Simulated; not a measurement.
# SrO3V, HSE06: a self-consistent calculation at fixed positions

Program: an electronic-structure code (development build), plane waves with its own PAW datasets. The cell is a crystal's, with a point defect. It was generated, and needn't be a real material.

## Input

Lengths are in Å, energies in eV and positions fractional. Keys for the starting density, mixing and convergence are left out.

```yaml
crystal:
  lattice:
    - [4.048776, 0.089394, 0.041182]
    - [0.089394, 3.823142, -0.028419]
    - [0.041182, -0.028419, 3.976787]
  atoms:
    - { symbol: Sr, position: [0.985354, 0.006045, 0.988672] }
    - { symbol: O, position: [0.501352, 0.51572, 0.507301] }
    - { symbol: O, position: [0.501226, 0.007256, 0.482841] }
    - { symbol: V, position: [0.004722, 0.500093, 0.516447] }
    - { symbol: O, position: [0.488129, 0.529125, 0.009377] }
kpoints:
  mp_grid: { grid: [3, 3, 3], shift: [0, 0, 0] }
magnetization:
  spin_polarized: false
scf:
  occupations: { method: methfessel_paxton, width: 0.1903 }
hamiltonian:
  pseudopotentials: { kind: paw }
  xc: hse06
basis:
  ecutwfc: 420
```

## Result

The hybrid ran on the mesh above. Its free energy and density were then corrected to a 5×5×5 mesh, by adding the change that a PBE run showed between the two meshes.

- Free energy: -8150.0763 eV per cell, -1630.0153 eV per atom (its zero depends on the PAW datasets)
- Valence electrons: 41
- k-points at the start of the run: 14
- Spin: not polarised

Electrons near each atom are the smooth valence density's integral over a sphere (radii in Å: Sr 1.40, O 0.95, V 1.40). The spheres may overlap, only waves up to 11 Å⁻¹ are summed, and the values aren't ionic charges.

| Atom | Electrons |
|---|---|
| Sr 1 | 8.27 |
| O 2 | 5.54 |
| O 3 | 5.44 |
| V 4 | 12.16 |
| O 5 | 5.45 |

Long-wave Fourier components of the smooth valence density, as its integral over the cell times exp(-iG·r), in electrons:

| h k l | d, Å | Re | Im |
|---|---|---|---|
| 1 0 0 | 4.045 | 0.79 | -0.03 |
| 0 0 1 | 3.976 | -8.40 | 0.83 |
| 0 1 0 | 3.820 | -8.35 | 0.93 |
| 1 0 1 | 2.866 | 0.41 | 1.90 |
| 1 1 0 | 2.843 | 0.45 | -0.18 |
| 1 0 -1 | 2.806 | 0.36 | -1.40 |
| 0 1 -1 | 2.776 | 7.71 | 1.31 |
| 0 1 1 | 2.734 | 7.61 | -0.51 |
| 1 -1 0 | 2.716 | 0.12 | 2.00 |
| 1 1 1 | 2.316 | 13.3 | -0.37 |
| 1 1 -1 | 2.309 | 13.3 | -0.08 |
| 1 -1 1 | 2.269 | 12.9 | 0.76 |
| 1 -1 -1 | 2.217 | 12.6 | 1.01 |
| 2 0 0 | 2.022 | 17.3 | 0.40 |

This state isn't known to be the ground state.
